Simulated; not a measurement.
# S2CuCr, r2SCANh: a self-consistent calculation at fixed positions

Program: an electronic-structure code (development build), plane waves with its own PAW datasets. The cell matches entry 1525528 of the Crystallography Open Database, at 1.037 times its volume per atom.

## Input

Lengths are in Å, energies in eV and positions fractional. Keys for the starting density, mixing and convergence are left out.

```yaml
crystal:
  lattice:
    - [1.76226612, 1.01744804, 6.30475252]
    - [-1.76226612, 1.01744804, 6.30475252]
    - [0.0, -2.03488596, 6.30475252]
  atoms:
    - { symbol: S, position: [0.735, 0.735, 0.735] }
    - { symbol: S, position: [0.2579, 0.2579, 0.2579] }
    - { symbol: Cu, position: [0.8517, 0.8517, 0.8517], spin: 1.0 }
    - { symbol: Cr, position: [0.0, 0.0, 0.0], spin: -3.0 }
kpoints:
  mp_grid: { grid: [4, 4, 4], shift: [0, 0, 0] }
magnetization:
  spin_polarized: true
scf:
  occupations: { method: cold, width: 0.066 }
hamiltonian:
  pseudopotentials: { kind: paw }
  xc: r2scanh
basis:
  ecutwfc: 500
```

## Result

The hybrid ran on the mesh above. Its free energy and density were then corrected to a 6×6×6 mesh, by adding the change that an r2SCAN run showed between the two meshes.

- Free energy: -11827.0025 eV per cell, -2956.7506 eV per atom (its zero depends on the PAW datasets)
- Valence electrons: 45
- k-points at the start of the run: 13
- Spin: collinear
- Total spin moment of the cell: about -3.0 μB

Electrons near each atom are the smooth valence density's integral over a sphere (radii in Å: S 1.32, Cu 1.40, Cr 1.40). The spheres may overlap, only waves up to 11 Å⁻¹ are summed, and the values aren't ionic charges. The spin moments are the program's own, from other spheres that don't overlap.

| Atom | Electrons | Spin moment, μB |
|---|---|---|
| S 1 | 5.51 | 0.09 |
| S 2 | 5.52 | 0.05 |
| Cu 3 | 18.56 | 0.01 |
| Cr 4 | 13.27 | -2.85 |

Long-wave Fourier components of the smooth valence density, as its integral over the cell times exp(-iG·r), in electrons:

| h k l | d, Å | Re | Im |
|---|---|---|---|
| 1 1 1 | 6.305 | -2.04 | 6.12 |
| 2 2 2 | 3.152 | 15.9 | -10.2 |
| 0 0 1 | 3.013 | 17.7 | 11.7 |
| 0 1 0 | 3.013 | 17.7 | 11.7 |
| 1 0 0 | 3.013 | 17.7 | 11.7 |
| 1 1 0 | 2.905 | 0.04 | 13.6 |
| 0 1 1 | 2.905 | 0.04 | 13.6 |
| 1 0 1 | 2.905 | 0.04 | 13.6 |
| 1 1 2 | 2.564 | 0.68 | -7.15 |
| 1 2 1 | 2.564 | 0.68 | -7.15 |
| 2 1 1 | 2.564 | 0.68 | -7.15 |
| 2 2 1 | 2.376 | 6.01 | -13.0 |
| 1 2 2 | 2.376 | 6.01 | -13.0 |
| 2 1 2 | 2.376 | 6.01 | -13.0 |

This state isn't known to be the ground state. A hybrid can settle in a wrong state on a partly filled d or f shell, so these values are doubtful.
